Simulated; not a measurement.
# Pu2Pd6, PBE +U: a self-consistent calculation at fixed positions

Program: an electronic-structure code (development build), plane waves with its own PAW datasets. The cell matches entry 1523567 of the Crystallography Open Database, at 1.001 times its volume per atom.

## Input

Lengths are in Å, energies in eV and positions fractional. Keys for the starting density, mixing and convergence are left out.

```yaml
crystal:
  lattice:
    - [4.09615926, 0.0, 0.0]
    - [0.0, 4.09615926, 0.0]
    - [0.0, 0.0, 8.19231852]
  atoms:
    - { symbol: Pu, position: [0.0, 0.0, 0.0] }
    - { symbol: Pu, position: [0.0, 0.0, 0.5] }
    - { symbol: Pd, position: [0.0, 0.5, 0.25] }
    - { symbol: Pd, position: [0.0, 0.5, 0.75] }
    - { symbol: Pd, position: [0.5, 0.0, 0.25] }
    - { symbol: Pd, position: [0.5, 0.0, 0.75] }
    - { symbol: Pd, position: [0.5, 0.5, 0.0] }
    - { symbol: Pd, position: [0.5, 0.5, 0.5] }
kpoints:
  mp_grid: { grid: [5, 5, 3], shift: [0.0, 0.0, 0.5] }
magnetization:
  spin_polarized: true
scf:
  occupations: { method: fermi_dirac }
hamiltonian:
  pseudopotentials: { kind: paw }
  xc: pbe
  hubbard:
    projectors: all-electron-ortho-atomic
    sites: [{ species: Pd, l: d, u_eff: 2.06 }]
basis:
  ecutwfc: 420
```

## Result

- Free energy: -71981.8448 eV per cell, -8997.7306 eV per atom (its zero depends on the PAW datasets)
- Energy extrapolated to zero smearing: -71981.5155 eV per cell
- Valence electrons: 140
- k-points at the start of the run: 12
- Spin: collinear
- Total spin moment of the cell: about 9.7 μB

Electrons near each atom are the smooth valence density's integral over a sphere (radii in Å: Pu 1.40, Pd 1.40). The spheres may overlap, only waves up to 11 Å⁻¹ are summed, and the values aren't ionic charges. The spin moments are the program's own, from other spheres that don't overlap.

| Atom | Electrons | Spin moment, μB |
|---|---|---|
| Pu 1 | 13.39 | 4.60 |
| Pu 2 | 13.39 | 4.60 |
| Pd 3 | 17.43 | -0.03 |
| Pd 4 | 17.43 | -0.03 |
| Pd 5 | 17.43 | -0.03 |
| Pd 6 | 17.43 | -0.03 |
| Pd 7 | 17.43 | -0.03 |
| Pd 8 | 17.43 | -0.03 |

Long-wave Fourier components of the smooth valence density, as the integral over the cell of the density times exp(-iG·r), in electrons:

| h k l | d, Å | Re | Im |
|---|---|---|---|
| 0 0 2 | 4.096 | -7.83 | 0.00 |
| 0 1 0 | 4.096 | -7.83 | 0.00 |
| 1 0 0 | 4.096 | -7.83 | 0.00 |
| 0 1 2 | 2.896 | -8.49 | 0.00 |
| 0 1 -2 | 2.896 | -8.49 | 0.00 |
| 1 0 2 | 2.896 | -8.49 | 0.00 |
| 1 0 -2 | 2.896 | -8.49 | 0.00 |
| 1 1 0 | 2.896 | -8.50 | 0.00 |
| 1 -1 0 | 2.896 | -8.50 | 0.00 |
| 1 1 2 | 2.365 | 65.7 | 0.00 |
| 1 1 -2 | 2.365 | 65.7 | 0.00 |
| 1 -1 2 | 2.365 | 65.7 | 0.00 |
| 1 -1 -2 | 2.365 | 65.7 | 0.00 |
| 0 0 4 | 2.048 | 53.5 | 0.00 |

This state isn't known to be the ground state. An open f shell has many self-consistent states, and a run often ends in a higher one.
